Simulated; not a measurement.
# Nb2Br, r2SCAN: a self-consistent calculation at fixed positions

Program: an electronic-structure code (development build), plane waves with its own PAW datasets. The cell is a known structure type with other elements put in, at an estimated volume. It was generated, and needn't be a real material.

## Input

Lengths are in Å, energies in eV and positions fractional. Keys for the starting density, mixing and convergence are left out.

```yaml
crystal:
  lattice:
    - [0.0, 3.041922, 3.041922]
    - [3.041922, 0.0, 3.041922]
    - [3.041922, 3.041922, 0.0]
  atoms:
    - { symbol: Nb, position: [0.25, 0.25, 0.25] }
    - { symbol: Nb, position: [0.75, 0.75, 0.75] }
    - { symbol: Br, position: [0.0, 0.0, 0.0] }
kpoints:
  mp_grid: { grid: [5, 5, 5], shift: [0.0, 0.0, 0.0] }
magnetization:
  spin_polarized: false
scf:
  occupations: { method: fermi_dirac }
  lower_state_search: "off"
hamiltonian:
  pseudopotentials: { kind: paw }
  xc: r2scan
basis:
  ecutwfc: 500
```

## Result

- Free energy: -11916.8896 eV per cell, -3972.2965 eV per atom (its zero depends on the PAW datasets)
- Energy extrapolated to zero smearing: -11916.8277 eV per cell
- Valence electrons: 33
- k-points at the start of the run: 10
- Spin: not polarised

Electrons near each atom are the smooth valence density's integral over a sphere (radii in Å: Nb 1.40, Br 1.40). The spheres may overlap, only waves up to 11 Å⁻¹ are summed, and the values aren't ionic charges.

| Atom | Electrons |
|---|---|
| Nb 1 | 11.50 |
| Nb 2 | 11.50 |
| Br 3 | 6.70 |

Long-wave Fourier components of the smooth valence density, as its integral over the cell times exp(-iG·r), in electrons:

| h k l | d, Å | Re | Im |
|---|---|---|---|
| 0 0 1 | 3.513 | 3.46 | 0.00 |
| 0 1 0 | 3.513 | 3.46 | 0.00 |
| 1 0 0 | 3.513 | 3.46 | 0.00 |
| 1 1 1 | 3.513 | 3.46 | 0.00 |
| 0 1 1 | 3.042 | -11.0 | 0.00 |
| 1 0 1 | 3.042 | -11.0 | 0.00 |
| 1 1 0 | 3.042 | -11.0 | 0.00 |
| 1 2 1 | 2.151 | 9.61 | 0.00 |
| 2 1 1 | 2.151 | 9.61 | 0.00 |
| 0 1 -1 | 2.151 | 9.61 | 0.00 |
| 1 0 -1 | 2.151 | 9.61 | 0.00 |
| 1 1 2 | 2.151 | 9.61 | 0.00 |
| 1 -1 0 | 2.151 | 9.61 | 0.00 |
| 1 1 -1 | 1.834 | 0.34 | 0.00 |

This state isn't known to be the ground state.
